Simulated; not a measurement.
# LaBi2O4I, LDA with spin-orbit coupling: a self-consistent calculation at fixed positions

Program: an electronic-structure code (development build), plane waves with its own PAW datasets. The cell is a known structure type with other elements put in, at an estimated volume, with no exact symmetry. It was generated, and needn't be a real material.

## Input

Lengths are in Å, energies in eV and positions fractional. Keys for the starting density, mixing and convergence are left out.

```yaml
crystal:
  lattice:
    - [4.0382426, -0.0223043, 0.10086512]
    - [-0.0223043, 4.00886521, -0.15711666]
    - [0.24342784, -0.37918401, 9.60163794]
  atoms:
    - { symbol: La, position: [0.923494, 0.982165, 0.037789] }
    - { symbol: Bi, position: [0.564475, 0.477782, 0.73149] }
    - { symbol: Bi, position: [0.508076, 0.474065, 0.268948] }
    - { symbol: O, position: [0.521902, 0.053784, 0.827776] }
    - { symbol: O, position: [0.057088, 0.504813, 0.831159] }
    - { symbol: O, position: [0.418631, 0.984442, 0.182776] }
    - { symbol: O, position: [0.018373, 0.481666, 0.155545] }
    - { symbol: I, position: [0.022173, 0.001615, 0.534976] }
kpoints:
  mp_grid: { grid: [5, 5, 2], shift: [0.5, 0.5, 0.0] }
magnetization:
  noncollinear: true
  spin_orbit: true
scf:
  occupations: { method: gaussian, width: 0.0813 }
hamiltonian:
  pseudopotentials: { kind: paw_fr }
  xc: lda
basis:
  ecutwfc: 420
```

## Result

- Free energy: -39914.6384 eV per cell, -4989.3298 eV per atom (its zero depends on the PAW datasets)
- Energy extrapolated to zero smearing: -39914.6362 eV per cell
- Valence electrons: 82
- k-points at the start of the run: 26
- Spin: spinor wavefunctions, with every site's spin moment under 0.01 μB

Electrons near each atom are the smooth valence density's integral over a sphere (radii in Å: La 1.40, Bi 1.40, O 0.95, I 1.40). The spheres may overlap, only waves up to 11 Å⁻¹ are summed, and the values aren't ionic charges.

| Atom | Electrons |
|---|---|
| La 1 | 8.26 |
| Bi 2 | 12.95 |
| Bi 3 | 12.82 |
| O 4 | 5.62 |
| O 5 | 5.57 |
| O 6 | 5.68 |
| O 7 | 5.67 |
| I 8 | 15.10 |

Long-wave Fourier components of the smooth valence density, as the integral over the cell of the density times exp(-iG·r), in electrons:

| h k l | d, Å | Re | Im |
|---|---|---|---|
| 0 0 1 | 9.571 | 1.83 | 1.46 |
| 0 0 2 | 4.785 | -14.7 | -8.75 |
| 1 0 0 | 4.034 | -1.14 | 1.26 |
| 0 1 0 | 3.999 | -1.64 | -4.09 |
| 0 1 -1 | 3.797 | -6.23 | -0.42 |
| 1 0 1 | 3.785 | -7.63 | 3.47 |
| 1 0 -1 | 3.653 | 0.50 | -0.08 |
| 0 1 1 | 3.592 | -3.71 | 0.76 |
| 0 1 -2 | 3.194 | 27.0 | 9.43 |
| 0 0 3 | 3.190 | -17.6 | 3.30 |
| 1 0 2 | 3.163 | 29.3 | -8.63 |
| 1 0 -2 | 3.012 | 28.5 | 6.49 |
| 0 1 2 | 2.957 | 27.3 | -2.40 |
| 1 -1 0 | 2.852 | 10.0 | -5.54 |

This state isn't known to be the ground state.
